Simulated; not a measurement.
# O6SiBaNi, BLYP: a self-consistent calculation at fixed positions

Program: an electronic-structure code (development build), plane waves with its own PAW datasets. The cell is a crystal's, with a point defect. It was generated, and needn't be a real material.

## Input

Lengths are in Å, energies in eV and positions fractional. Keys for the starting density, mixing and convergence are left out.

```yaml
crystal:
  lattice:
    - [0.117676, 4.059929, 3.906141]
    - [3.98252, 0.059187, 3.96463]
    - [3.967701, 4.103599, 0.074006]
  atoms:
    - { symbol: O, position: [0.768808, 0.238433, 0.229744] }
    - { symbol: O, position: [0.230804, 0.768483, 0.235114] }
    - { symbol: O, position: [0.230817, 0.774217, 0.762325] }
    - { symbol: O, position: [0.776745, 0.219455, 0.768394] }
    - { symbol: O, position: [0.229344, 0.230765, 0.770222] }
    - { symbol: O, position: [0.767139, 0.768715, 0.228542] }
    - { symbol: Si, position: [0.99388, 0.003284, 0.000733] }
    - { symbol: Ba, position: [0.748481, 0.747261, 0.753779] }
    - { symbol: Ni, position: [0.498932, 0.502638, 0.495284] }
kpoints:
  mp_grid: { grid: [4, 4, 4], shift: [0.0, 0.5, 0.5] }
magnetization:
  spin_polarized: false
scf:
  occupations: { method: fermi_dirac }
  lower_state_search: "off"
hamiltonian:
  pseudopotentials: { kind: paw }
  xc: blyp
total_charge: -1
basis:
  ecutwfc: 420
```

## Result

- Free energy: -15862.9545 eV per cell, -1762.5505 eV per atom (its zero depends on the PAW datasets)
- Energy extrapolated to zero smearing: -15862.7331 eV per cell
- Valence electrons: 69
- k-points at the start of the run: 32
- Spin: not polarised

Electrons near each atom are the smooth valence density's integral over a sphere (radii in Å: O 0.95, Si 1.40, Ba 1.40, Ni 1.38). The spheres may overlap, only waves up to 11 Å⁻¹ are summed, and the values aren't ionic charges.

| Atom | Electrons |
|---|---|
| O 1 | 5.64 |
| O 2 | 5.60 |
| O 3 | 5.62 |
| O 4 | 5.61 |
| O 5 | 5.64 |
| O 6 | 5.64 |
| Si 7 | 5.57 |
| Ba 8 | 7.47 |
| Ni 9 | 17.37 |

Long-wave Fourier components of the smooth valence density, as its integral over the cell times exp(-iG·r), in electrons:

| h k l | d, Å | Re | Im |
|---|---|---|---|
| 1 1 1 | 4.663 | -10.3 | -6.36 |
| 0 1 0 | 4.573 | -9.44 | 6.20 |
| 0 0 1 | 4.545 | -9.70 | 5.48 |
| 1 0 0 | 4.479 | -9.42 | 5.82 |
| 1 0 1 | 4.051 | 21.9 | 1.46 |
| 0 1 1 | 3.914 | 21.7 | 0.67 |
| 1 1 0 | 3.897 | 21.7 | -0.63 |
| 1 1 2 | 2.852 | 8.62 | 0.75 |
| 2 1 1 | 2.813 | 8.61 | 0.27 |
| 1 2 1 | 2.809 | 8.55 | 0.75 |
| 0 1 -1 | 2.804 | 8.65 | -1.44 |
| 1 -1 0 | 2.779 | 8.67 | 0.58 |
| 1 0 -1 | 2.716 | 8.30 | -0.13 |
| 2 1 2 | 2.454 | -12.9 | 1.66 |

This state isn't known to be the ground state.
